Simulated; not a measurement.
# Se2Lu2F2, a composed functional: a self-consistent calculation at fixed positions

Program: an electronic-structure code (development build), plane waves with its own PAW datasets. The cell is a known structure type with other elements put in, then strained and with its atoms displaced. It was generated, and needn't be a real material.

## Input

Lengths are in Å, energies in eV and positions fractional. Keys for the starting density, mixing and convergence are left out.

```yaml
crystal:
  lattice:
    - [4.025588, 0.008342, -0.006831]
    - [-2.00557, 3.482542, 0.007851]
    - [-2.024497, 1.168645, 8.368896]
  atoms:
    - { symbol: Se, position: [0.385815, 0.610637, 0.177636] }
    - { symbol: Se, position: [0.638603, 0.418381, 0.822273] }
    - { symbol: Lu, position: [0.468923, 0.503253, 0.500858] }
    - { symbol: F, position: [0.154928, 0.814012, 0.506768] }
    - { symbol: F, position: [0.871254, 0.185135, 0.500839] }
    - { symbol: Lu, position: [0.993382, 0.999349, 0.987892] }
kpoints:
  mp_grid: { grid: [5, 5, 2], shift: [0.5, 0.5, 0.5] }
magnetization:
  spin_polarized: false
scf:
  occupations: { method: methfessel_paxton, width: 0.0909 }
  lower_state_search: "off"
hamiltonian:
  pseudopotentials: { kind: paw }
  xc:
    exchange: { pbe: { weight: 1.0, kappa: 0.738, mu: 0.2092 } }
    correlation: { pbe: { weight: 1.0, beta: 0.0774 } }
basis:
  ecutwfc: 420
```

## Result

- Free energy: -41964.6745 eV per cell, -6994.1124 eV per atom (its zero depends on the PAW datasets)
- Energy extrapolated to zero smearing: -41964.6745 eV per cell
- Valence electrons: 96
- k-points at the start of the run: 25
- Spin: not polarised

Electrons near each atom are the smooth valence density's integral over a sphere (radii in Å: Se 1.40, Lu 1.40, F 0.96). The spheres may overlap, only waves up to 11 Å⁻¹ are summed, and the values aren't ionic charges.

| Atom | Electrons |
|---|---|
| Se 1 | 15.19 |
| Se 2 | 15.29 |
| Lu 3 | 22.92 |
| F 4 | 6.74 |
| F 5 | 6.76 |
| Lu 6 | 22.90 |

Long-wave Fourier components of the smooth valence density, as its integral over the cell times exp(-iG·r), in electrons:

| h k l | d, Å | Re | Im |
|---|---|---|---|
| 0 0 1 | 8.364 | -0.33 | 2.20 |
| 0 0 2 | 4.182 | 36.1 | 2.19 |
| 1 0 0 | 3.458 | -8.95 | -2.14 |
| 0 1 0 | 3.452 | -14.9 | 2.26 |
| 1 -1 -1 | 3.449 | -13.6 | -5.37 |
| 1 0 -1 | 3.366 | 36.4 | 2.87 |
| 0 1 1 | 3.362 | 35.1 | 0.75 |
| 1 -1 0 | 3.350 | 34.6 | 5.09 |
| 1 0 1 | 3.049 | 6.51 | 7.64 |
| 1 -1 -2 | 3.049 | 9.76 | 1.82 |
| 0 1 -1 | 3.044 | 11.2 | 0.16 |
| 1 0 -2 | 2.869 | 28.4 | -7.16 |
| 0 1 2 | 2.867 | 24.5 | 1.08 |
| 1 -1 1 | 2.854 | 25.7 | -1.86 |

This state isn't known to be the ground state.
